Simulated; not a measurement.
# Pd3YbSi, r2SCAN: a self-consistent calculation at fixed positions

Program: an electronic-structure code (development build), plane waves with its own PAW datasets. The cell is a known structure type with other elements put in, at an estimated volume. It was generated, and needn't be a real material.

## Input

Lengths are in Å, energies in eV and positions fractional. Keys for the starting density, mixing and convergence are left out.

```yaml
crystal:
  lattice:
    - [4.275957, 0.0, 0.0]
    - [0.0, 4.275957, 0.0]
    - [0.0, 0.0, 4.275957]
  atoms:
    - { symbol: Pd, position: [0.0, 0.5, 0.5] }
    - { symbol: Pd, position: [0.5, 0.0, 0.5] }
    - { symbol: Pd, position: [0.5, 0.5, 0.0] }
    - { symbol: Yb, position: [0.0, 0.0, 0.0] }
    - { symbol: Si, position: [0.5, 0.5, 0.5] }
kpoints:
  mp_grid: { grid: [4, 4, 4], shift: [0.5, 0.5, 0.5] }
magnetization:
  spin_polarized: false
scf:
  occupations: { method: fermi_dirac }
  lower_state_search: standard
hamiltonian:
  pseudopotentials: { kind: paw }
  xc: r2scan
basis:
  ecutwfc: 500
```

## Result

- Free energy: -35403.6736 eV per cell, -7080.7347 eV per atom (its zero depends on the PAW datasets)
- Energy extrapolated to zero smearing: -35403.5754 eV per cell
- Valence electrons: 82
- k-points at the start of the run: 4
- Spin: not polarised

Electrons near each atom are the smooth valence density's integral over a sphere (radii in Å: Pd 1.40, Yb 1.40, Si 1.40). The spheres may overlap, only waves up to 11 Å⁻¹ are summed, and the values aren't ionic charges.

| Atom | Electrons |
|---|---|
| Pd 1 | 17.80 |
| Pd 2 | 17.80 |
| Pd 3 | 17.80 |
| Yb 4 | 22.06 |
| Si 5 | 5.69 |

Long-wave Fourier components of the smooth valence density, as its integral over the cell times exp(-iG·r), in electrons:

| h k l | d, Å | Re | Im |
|---|---|---|---|
| 0 0 1 | 4.276 | 2.84 | 0.00 |
| 0 1 0 | 4.276 | 2.84 | 0.00 |
| 1 0 0 | 4.276 | 2.84 | 0.00 |
| 0 1 1 | 3.024 | 5.87 | 0.00 |
| 0 1 -1 | 3.024 | 5.87 | 0.00 |
| 1 0 1 | 3.024 | 5.87 | 0.00 |
| 1 0 -1 | 3.024 | 5.87 | 0.00 |
| 1 1 0 | 3.024 | 5.87 | 0.00 |
| 1 -1 0 | 3.024 | 5.87 | 0.00 |
| 1 1 1 | 2.469 | 43.0 | 0.00 |
| 1 1 -1 | 2.469 | 43.0 | 0.00 |
| 1 -1 1 | 2.469 | 43.0 | 0.00 |
| 1 -1 -1 | 2.469 | 43.0 | 0.00 |
| 0 0 2 | 2.138 | 37.3 | 0.00 |

This state isn't known to be the ground state.
